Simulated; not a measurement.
# LiCo, PBE0: a self-consistent calculation at fixed positions

Program: an electronic-structure code (development build), plane waves with its own PAW datasets. The cell is a known structure type with other elements put in, at an estimated volume. It was generated, and needn't be a real material.

## Input

Lengths are in Å, energies in eV and positions fractional. Keys for the starting density, mixing and convergence are left out.

```yaml
crystal:
  lattice:
    - [0.0, 2.200316, 2.200316]
    - [2.200316, 0.0, 2.200316]
    - [2.200316, 2.200316, 0.0]
  atoms:
    - { symbol: Li, position: [0.0, 0.0, 0.0] }
    - { symbol: Co, position: [0.5, 0.5, 0.5] }
kpoints:
  mp_grid: { grid: [4, 4, 4], shift: [0, 0, 0] }
magnetization:
  spin_polarized: false
scf:
  occupations: { method: fermi_dirac, width: 0.0429 }
hamiltonian:
  pseudopotentials: { kind: paw }
  xc: pbe0
basis:
  ecutwfc: 420
```

## Result

The hybrid ran on the mesh above. Its free energy and density were then corrected to a 7×7×7 mesh, by adding the change that a PBE run showed between the two meshes.

- Free energy: -5326.0448 eV per cell, -2663.0224 eV per atom (its zero depends on the PAW datasets)
- Valence electrons: 20
- k-points at the start of the run: 8
- Spin: not polarised

Electrons near each atom are the smooth valence density's integral over a sphere (radii in Å: Li 1.40, Co 1.39). The spheres may overlap, only waves up to 11 Å⁻¹ are summed, and the values aren't ionic charges.

| Atom | Electrons |
|---|---|
| Li 1 | 3.91 |
| Co 2 | 16.61 |

Long-wave Fourier components of the smooth valence density, as its integral over the cell times exp(-iG·r), in electrons:

| h k l | d, Å | Re | Im |
|---|---|---|---|
| 0 0 1 | 2.541 | -9.77 | 0.00 |
| 0 1 0 | 2.541 | -9.77 | 0.00 |
| 1 0 0 | 2.541 | -9.77 | 0.00 |
| 1 1 1 | 2.541 | -9.77 | 0.00 |
| 0 1 1 | 2.200 | 11.9 | 0.00 |
| 1 0 1 | 2.200 | 11.9 | 0.00 |
| 1 1 0 | 2.200 | 11.9 | 0.00 |
| 0 1 -1 | 1.556 | 8.76 | 0.00 |
| 1 0 -1 | 1.556 | 8.76 | 0.00 |
| 1 1 2 | 1.556 | 8.76 | 0.00 |
| 1 -1 0 | 1.556 | 8.76 | 0.00 |
| 1 2 1 | 1.556 | 8.76 | 0.00 |
| 2 1 1 | 1.556 | 8.76 | 0.00 |
| 1 1 -1 | 1.327 | -4.96 | 0.00 |

A later search on this cell and these settings reached a state 55 meV per atom lower, so the state above isn't the ground state.
